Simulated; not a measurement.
# O2Sb4Ba4Mn4, PBE: a self-consistent calculation at fixed positions

Program: an electronic-structure code (development build), plane waves with its own PAW datasets. The cell matches entry 7221468 of the Crystallography Open Database, at 1.036 times its volume per atom.

## Input

Lengths are in Å, energies in eV and positions fractional. Keys for the starting density, mixing and convergence are left out.

```yaml
crystal:
  lattice:
    - [4.765768, 0.0, 0.0]
    - [-2.382884, 4.127276, 0.0]
    - [0.0, 0.0, 20.277279]
  atoms:
    - { symbol: O, position: [0.3333, 0.6667, 0.75] }
    - { symbol: O, position: [0.6666, 0.3333, 0.25] }
    - { symbol: Sb, position: [0.3333, 0.6667, 0.3873] }
    - { symbol: Sb, position: [0.6666, 0.3333, 0.8873] }
    - { symbol: Sb, position: [0.3333, 0.6667, 0.1127] }
    - { symbol: Sb, position: [0.6667, 0.3334, 0.6127] }
    - { symbol: Ba, position: [0.0, 0.0, 0.25] }
    - { symbol: Ba, position: [0.0, 0.0, 0.75] }
    - { symbol: Ba, position: [0.0, 0.0, 0.0] }
    - { symbol: Ba, position: [0.0, 0.0, 0.5] }
    - { symbol: Mn, position: [0.3333, 0.6667, 0.6495] }
    - { symbol: Mn, position: [0.6666, 0.3333, 0.1495] }
    - { symbol: Mn, position: [0.3333, 0.6667, 0.8505] }
    - { symbol: Mn, position: [0.6667, 0.3334, 0.3505] }
kpoints:
  mp_grid: { grid: [4, 4, 1], shift: [0.0, 0.0, 0.0] }
magnetization:
  spin_polarized: false
scf:
  occupations: { method: fermi_dirac }
  lower_state_search: "off"
hamiltonian:
  pseudopotentials: { kind: paw }
  xc: pbe
basis:
  ecutwfc: 420
```

## Result

- Free energy: -66467.7684 eV per cell, -4747.6977 eV per atom (its zero depends on the PAW datasets)
- Energy extrapolated to zero smearing: -66467.3094 eV per cell
- Valence electrons: 172
- k-points at the start of the run: 10
- Spin: not polarised

Electrons near each atom are the smooth valence density's integral over a sphere (radii in Å: O 0.95, Sb 1.40, Ba 1.40, Mn 1.40). The spheres may overlap, only waves up to 11 Å⁻¹ are summed, and the values aren't ionic charges.

| Atom | Electrons |
|---|---|
| O 1 | 5.57 |
| O 2 | 5.57 |
| Sb 3 | 13.10 |
| Sb 4 | 13.10 |
| Sb 5 | 13.10 |
| Sb 6 | 13.10 |
| Ba 7 | 7.38 |
| Ba 8 | 7.38 |
| Ba 9 | 7.35 |
| Ba 10 | 7.35 |
| Mn 11 | 14.20 |
| Mn 12 | 14.20 |
| Mn 13 | 14.20 |
| Mn 14 | 14.20 |

Long-wave Fourier components of the smooth valence density, as its integral over the cell times exp(-iG·r), in electrons:

| h k l | d, Å | Re | Im |
|---|---|---|---|
| 0 0 2 | 10.139 | -20.5 | 0.00 |
| 0 0 4 | 5.069 | -52.1 | 0.00 |
| 1 0 0 | 4.127 | -30.1 | -0.01 |
| 1 -1 0 | 4.127 | -30.1 | -0.02 |
| 0 1 0 | 4.127 | -30.1 | 0.01 |
| 1 0 1 | 4.044 | 17.9 | 0.00 |
| 1 0 -1 | 4.044 | -17.9 | -0.01 |
| 1 -1 1 | 4.044 | -17.9 | -0.01 |
| 1 -1 -1 | 4.044 | 17.9 | 0.01 |
| 0 1 1 | 4.044 | -17.9 | 0.00 |
| 0 1 -1 | 4.044 | 17.9 | -0.01 |
| 1 0 2 | 3.823 | 8.77 | 0.00 |
| 1 0 -2 | 3.823 | 8.77 | 0.00 |
| 1 -1 2 | 3.823 | 8.77 | 0.00 |

This state isn't known to be the ground state.
